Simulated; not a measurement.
# PbBr6Zn, PBE: a self-consistent calculation at fixed positions

Program: an electronic-structure code (development build), plane waves with its own PAW datasets. The cell is a known structure type with other elements put in, then strained and with its atoms displaced. It was generated, and needn't be a real material.

## Input

Lengths are in Å, energies in eV and positions fractional. Keys for the starting density, mixing and convergence are left out.

```yaml
crystal:
  lattice:
    - [3.379719, 5.846398, -0.009758]
    - [-3.421931, 5.870769, -0.024563]
    - [0.027474, -3.923657, 6.183183]
  atoms:
    - { symbol: Pb, position: [0.508512, 0.502871, 0.507138] }
    - { symbol: Br, position: [0.235739, 0.622065, 0.76] }
    - { symbol: Br, position: [0.916558, 0.231455, 0.758468] }
    - { symbol: Br, position: [0.62368, 0.900399, 0.764223] }
    - { symbol: Br, position: [0.759327, 0.375358, 0.239591] }
    - { symbol: Br, position: [0.10148, 0.753553, 0.241704] }
    - { symbol: Br, position: [0.382965, 0.097938, 0.23494] }
    - { symbol: Zn, position: [0.995856, 0.004033, 0.001817] }
kpoints:
  mp_grid: { grid: [3, 3, 3], shift: [0.0, 0.0, 0.0] }
magnetization:
  spin_polarized: false
scf:
  occupations: { method: fermi_dirac }
  lower_state_search: "off"
hamiltonian:
  pseudopotentials: { kind: paw }
  xc: pbe
basis:
  ecutwfc: 420
```

## Result

- Free energy: -31928.3332 eV per cell, -3991.0417 eV per atom (its zero depends on the PAW datasets)
- Energy extrapolated to zero smearing: -31928.3024 eV per cell
- Valence electrons: 68
- k-points at the start of the run: 14
- Spin: not polarised

Electrons near each atom are the smooth valence density's integral over a sphere (radii in Å: Pb 1.40, Br 1.40, Zn 1.40). The spheres may overlap, only waves up to 11 Å⁻¹ are summed, and the values aren't ionic charges.

| Atom | Electrons |
|---|---|
| Pb 1 | 11.87 |
| Br 2 | 6.03 |
| Br 3 | 6.02 |
| Br 4 | 6.06 |
| Br 5 | 6.06 |
| Br 6 | 6.03 |
| Br 7 | 6.03 |
| Zn 8 | 11.13 |

Long-wave Fourier components of the smooth valence density, as its integral over the cell times exp(-iG·r), in electrons:

| h k l | d, Å | Re | Im |
|---|---|---|---|
| 0 0 1 | 6.172 | 1.52 | 0.37 |
| 0 1 0 | 5.611 | 1.16 | -0.05 |
| 1 1 -1 | 5.595 | 0.26 | 0.67 |
| 1 0 0 | 5.592 | 1.33 | 0.51 |
| 0 1 -1 | 4.991 | 23.8 | -0.27 |
| 1 0 -1 | 4.952 | 22.8 | -0.34 |
| 1 1 0 | 4.938 | 23.2 | -0.48 |
| 1 1 -2 | 3.642 | 16.0 | 0.18 |
| 1 0 1 | 3.635 | 15.7 | -0.28 |
| 0 1 1 | 3.630 | 15.8 | -0.63 |
| 1 -1 0 | 3.401 | 7.25 | 0.52 |
| 1 2 -1 | 3.397 | 7.48 | -0.65 |
| 2 1 -1 | 3.377 | 6.57 | -0.16 |
| 0 1 -2 | 3.146 | 0.40 | -0.61 |

This state isn't known to be the ground state.
